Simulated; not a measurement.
# SeTm, a composed functional: a self-consistent calculation at fixed positions

Program: an electronic-structure code (development build), plane waves with its own PAW datasets. The cell is a known structure type with other elements put in, at an estimated volume. It was generated, and needn't be a real material.

## Input

Lengths are in Å, energies in eV and positions fractional. Keys for the starting density, mixing and convergence are left out.

```yaml
crystal:
  lattice:
    - [0.0, 3.110793, 3.110793]
    - [3.110793, 0.0, 3.110793]
    - [3.110793, 3.110793, 0.0]
  atoms:
    - { symbol: Se, position: [0.5, 0.5, 0.5] }
    - { symbol: Tm, position: [0.0, 0.0, 0.0] }
kpoints:
  mp_grid: { grid: [3, 3, 3], shift: [0, 0, 0] }
magnetization:
  spin_polarized: false
scf:
  occupations: { method: fermi_dirac, width: 0.1078 }
hamiltonian:
  pseudopotentials: { kind: paw }
  xc:
    exchange: pbe
    correlation: pbe
    exx: { coeff: 0.363, omega: 0.314 }
basis:
  ecutwfc: 420
```

## Result

The hybrid ran on the mesh above. Its free energy and density were then corrected to a 5×5×5 mesh, by adding the change that a PBE run showed between the two meshes.

- Free energy: -18383.4075 eV per cell, -9191.7038 eV per atom (its zero depends on the PAW datasets)
- Valence electrons: 39
- Spin: not polarised

Electrons near each atom are the smooth valence density's integral over a sphere (radii in Å: Se 1.40, Tm 1.40). The spheres may overlap, only waves up to 11 Å⁻¹ are summed, and the values aren't ionic charges.

| Atom | Electrons |
|---|---|
| Se 1 | 15.08 |
| Tm 2 | 20.66 |

Long-wave Fourier components of the smooth valence density, as its integral over the cell times exp(-iG·r), in electrons:

| h k l | d, Å | Re | Im |
|---|---|---|---|
| 0 0 1 | 3.592 | 5.05 | 0.00 |
| 0 1 0 | 3.592 | 5.05 | 0.00 |
| 1 0 0 | 3.592 | 5.05 | 0.00 |
| 1 1 1 | 3.592 | 5.05 | 0.00 |
| 0 1 1 | 3.111 | 27.2 | 0.00 |
| 1 0 1 | 3.111 | 27.2 | 0.00 |
| 1 1 0 | 3.111 | 27.2 | 0.00 |
| 0 1 -1 | 2.200 | 21.2 | 0.00 |
| 1 0 -1 | 2.200 | 21.2 | 0.00 |
| 1 1 2 | 2.200 | 21.2 | 0.00 |
| 1 2 1 | 2.200 | 21.2 | 0.00 |
| 1 -1 0 | 2.200 | 21.2 | 0.00 |
| 2 1 1 | 2.200 | 21.2 | 0.00 |
| 0 1 2 | 1.876 | 3.78 | 0.00 |

A later search on this cell and these settings reached a lower state, so the state above isn't the ground state.
